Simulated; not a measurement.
# Na4Cl4, PBE: a self-consistent calculation at fixed positions

Program: an electronic-structure code (development build), plane waves with its own PAW datasets. The cell is a known structure type with other elements put in, then strained and with its atoms displaced. It was generated, and needn't be a real material.

## Input

Lengths are in Å, energies in eV and positions fractional. Keys for the starting density, mixing and convergence are left out.

```yaml
crystal:
  lattice:
    - [4.170996, -0.104122, -0.06012]
    - [-0.177473, 7.085216, 0.151428]
    - [-0.037112, -2.284013, 6.511052]
  atoms:
    - { symbol: Na, position: [0.020008, 0.817067, 0.249246] }
    - { symbol: Na, position: [0.504522, 0.774285, 0.752199] }
    - { symbol: Na, position: [0.966509, 0.264432, 0.792663] }
    - { symbol: Na, position: [0.512135, 0.24332, 0.243233] }
    - { symbol: Cl, position: [0.541202, 0.490824, 0.999304] }
    - { symbol: Cl, position: [0.069905, 0.507094, 0.547058] }
    - { symbol: Cl, position: [0.017665, 0.985685, 0.992682] }
    - { symbol: Cl, position: [0.507098, 0.974046, 0.500289] }
kpoints:
  mp_grid: { grid: [4, 3, 3], shift: [0.0, 0.5, 0.0] }
magnetization:
  spin_polarized: false
scf:
  occupations: { method: fermi_dirac }
  lower_state_search: "off"
hamiltonian:
  pseudopotentials: { kind: paw }
  xc: pbe
basis:
  ecutwfc: 420
```

## Result

- Free energy: -10277.5433 eV per cell, -1284.6929 eV per atom (its zero depends on the PAW datasets)
- Energy extrapolated to zero smearing: -10277.5433 eV per cell
- Valence electrons: 64
- k-points at the start of the run: 19
- Spin: not polarised

Electrons near each atom are the smooth valence density's integral over a sphere (radii in Å: Na 1.40, Cl 1.28). The spheres may overlap, only waves up to 11 Å⁻¹ are summed, and the values aren't ionic charges.

| Atom | Electrons |
|---|---|
| Na 1 | 8.32 |
| Na 2 | 8.31 |
| Na 3 | 8.26 |
| Na 4 | 8.17 |
| Cl 5 | 6.23 |
| Cl 6 | 6.22 |
| Cl 7 | 6.27 |
| Cl 8 | 6.25 |

Long-wave Fourier components of the smooth valence density, as its integral over the cell times exp(-iG·r), in electrons:

| h k l | d, Å | Re | Im |
|---|---|---|---|
| 0 1 0 | 6.728 | 3.96 | 0.74 |
| 0 0 1 | 6.556 | 2.85 | 1.89 |
| 0 1 -1 | 5.659 | 0.64 | 1.23 |
| 1 0 0 | 4.166 | -0.54 | 0.19 |
| 0 1 1 | 4.100 | -1.21 | -7.13 |
| 1 -1 0 | 3.635 | -1.63 | 0.35 |
| 1 0 -1 | 3.561 | 3.60 | 1.71 |
| 1 0 1 | 3.473 | 0.75 | 3.54 |
| 0 2 -1 | 3.463 | -3.30 | 0.89 |
| 1 1 0 | 3.456 | 3.90 | -0.34 |
| 1 -1 1 | 3.393 | -12.0 | -8.07 |
| 0 1 -2 | 3.392 | -5.91 | -1.71 |
| 0 2 0 | 3.364 | -8.73 | 10.2 |
| 1 1 -1 | 3.318 | -9.87 | 1.32 |

This state isn't known to be the ground state.
